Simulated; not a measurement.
# Mg2Pd4Nd4, PBE: a self-consistent calculation at fixed positions

Program: an electronic-structure code (development build), plane waves with its own PAW datasets. The cell is a known structure type with other elements put in, at an estimated volume. It was generated, and needn't be a real material.

## Input

Lengths are in Å, energies in eV and positions fractional. Keys for the starting density, mixing and convergence are left out.

```yaml
crystal:
  lattice:
    - [7.712604, 0.0, 0.0]
    - [0.0, 7.712604, 0.0]
    - [0.0, 0.0, 3.848919]
  atoms:
    - { symbol: Mg, position: [0.0, 0.0, 0.0] }
    - { symbol: Mg, position: [0.5, 0.5, 0.0] }
    - { symbol: Pd, position: [0.36806, 0.86806, 0.0] }
    - { symbol: Pd, position: [0.13194, 0.36806, 0.0] }
    - { symbol: Pd, position: [0.63194, 0.13194, 0.0] }
    - { symbol: Pd, position: [0.86806, 0.63194, 0.0] }
    - { symbol: Nd, position: [0.16867, 0.66867, 0.5] }
    - { symbol: Nd, position: [0.33133, 0.16867, 0.5] }
    - { symbol: Nd, position: [0.83133, 0.33133, 0.5] }
    - { symbol: Nd, position: [0.66867, 0.83133, 0.5] }
kpoints:
  mp_grid: { grid: [3, 3, 5], shift: [0.5, 0.5, 0.0] }
magnetization:
  spin_polarized: false
scf:
  occupations: { method: fermi_dirac, width: 0.0941 }
  lower_state_search: "off"
hamiltonian:
  pseudopotentials: { kind: paw }
  xc: pbe
basis:
  ecutwfc: 420
```

## Result

- Free energy: -61063.2856 eV per cell, -6106.3286 eV per atom (its zero depends on the PAW datasets)
- Energy extrapolated to zero smearing: -61062.1821 eV per cell
- Valence electrons: 148
- k-points at the start of the run: 9
- Spin: not polarised

Electrons near each atom are the smooth valence density's integral over a sphere (radii in Å: Mg 1.40, Pd 1.40, Nd 1.40). The spheres may overlap, only waves up to 11 Å⁻¹ are summed, and the values aren't ionic charges.

| Atom | Electrons |
|---|---|
| Mg 1 | 8.94 |
| Mg 2 | 8.94 |
| Pd 3 | 17.36 |
| Pd 4 | 17.36 |
| Pd 5 | 17.36 |
| Pd 6 | 17.36 |
| Nd 7 | 11.58 |
| Nd 8 | 11.58 |
| Nd 9 | 11.58 |
| Nd 10 | 11.58 |

Long-wave Fourier components of the smooth valence density, as its integral over the cell times exp(-iG·r), in electrons:

| h k l | d, Å | Re | Im |
|---|---|---|---|
| 1 1 0 | 5.454 | -21.4 | 0.00 |
| 1 -1 0 | 5.454 | -21.4 | 0.00 |
| 0 2 0 | 3.856 | -6.88 | 0.00 |
| 2 0 0 | 3.856 | -6.88 | 0.00 |
| 0 0 1 | 3.849 | 36.7 | 0.00 |
| 1 2 0 | 3.449 | 15.0 | 0.00 |
| 1 -2 0 | 3.449 | -15.0 | 0.00 |
| 2 1 0 | 3.449 | -15.0 | 0.00 |
| 2 -1 0 | 3.449 | 15.0 | 0.00 |
| 1 1 1 | 3.145 | -0.93 | 0.00 |
| 1 1 -1 | 3.145 | -0.93 | 0.00 |
| 1 -1 1 | 3.145 | -0.93 | 0.00 |
| 1 -1 -1 | 3.145 | -0.93 | 0.00 |
| 2 2 0 | 2.727 | 20.2 | 0.00 |

This state isn't known to be the ground state.
